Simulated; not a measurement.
# F6VHf, r2SCAN +U: a self-consistent calculation at fixed positions

Program: an electronic-structure code (development build), plane waves with its own PAW datasets. The cell is strained, with displaced atoms. It was generated, and needn't be a real material.

## Input

Lengths are in Å, energies in eV and positions fractional. Keys for the starting density, mixing and convergence are left out.

```yaml
crystal:
  lattice:
    - [-0.002481, 3.931388, 3.927747]
    - [3.930256, 0.001844, 3.923422]
    - [3.930718, 3.927526, 0.001381]
  atoms:
    - { symbol: F, position: [0.253171, 0.287552, 0.732789] }
    - { symbol: F, position: [0.781363, 0.749918, 0.228107] }
    - { symbol: F, position: [0.774549, 0.24113, 0.239061] }
    - { symbol: F, position: [0.250826, 0.761484, 0.750717] }
    - { symbol: F, position: [0.220948, 0.749362, 0.281146] }
    - { symbol: F, position: [0.744566, 0.24986, 0.742732] }
    - { symbol: V, position: [0.505438, 0.554951, 0.476175] }
    - { symbol: Hf, position: [0.011173, 0.004589, 0.993425] }
kpoints:
  mp_grid: { grid: [4, 4, 4], shift: [0.5, 0.0, 0.5] }
magnetization:
  spin_polarized: true
scf:
  occupations: { method: fermi_dirac }
hamiltonian:
  pseudopotentials: { kind: paw }
  xc: r2scan
  hubbard:
    projectors: all-electron-ortho-atomic
    sites: [{ species: V, l: d, u_eff: 5.69 }]
basis:
  ecutwfc: 500
```

## Result

- Free energy: -23518.1077 eV per cell, -2939.7635 eV per atom (its zero depends on the PAW datasets)
- Energy extrapolated to zero smearing: -23518.1077 eV per cell
- Valence electrons: 81
- k-points at the start of the run: 32
- Spin: collinear
- Total spin moment of the cell: about 3.0 μB

Electrons near each atom are the smooth valence density's integral over a sphere (radii in Å: F 0.96, V 1.40, Hf 1.40). The spheres may overlap, only waves up to 11 Å⁻¹ are summed, and the values aren't ionic charges. The spin moments are the program's own, from other spheres that don't overlap.

| Atom | Electrons | Spin moment, μB |
|---|---|---|
| F 1 | 6.79 | 0.00 |
| F 2 | 6.90 | 0.02 |
| F 3 | 6.84 | 0.00 |
| F 4 | 6.88 | 0.01 |
| F 5 | 6.85 | 0.01 |
| F 6 | 6.81 | 0.01 |
| V 7 | 12.86 | 2.09 |
| Hf 8 | 24.83 | 0.01 |

Eigenvalues of the Hubbard occupation matrices (spin up; spin down):

- V 7 3d: 0.09 0.10 0.99 0.99 0.99; 0.03 0.03 0.03 0.09 0.09

Long-wave Fourier components of the smooth valence density, as its integral over the cell times exp(-iG·r), in electrons:

| h k l | d, Å | Re | Im |
|---|---|---|---|
| 1 0 0 | 4.540 | 13.7 | -1.22 |
| 1 1 1 | 4.536 | 10.1 | 1.11 |
| 0 0 1 | 4.534 | 9.90 | -0.46 |
| 0 1 0 | 4.534 | 10.6 | 2.95 |
| 0 1 1 | 3.932 | 41.5 | -2.77 |
| 1 0 1 | 3.929 | 41.7 | -0.28 |
| 1 1 0 | 3.925 | 41.2 | -2.47 |
| 1 -1 0 | 2.780 | 13.4 | 1.51 |
| 1 0 -1 | 2.779 | 13.7 | 2.19 |
| 2 1 1 | 2.779 | 13.7 | -4.92 |
| 1 1 2 | 2.778 | 13.9 | -0.05 |
| 1 2 1 | 2.777 | 12.9 | -2.40 |
| 0 1 -1 | 2.775 | 13.2 | -3.68 |
| 1 -1 -1 | 2.372 | 9.75 | -2.06 |

This state isn't known to be the ground state.
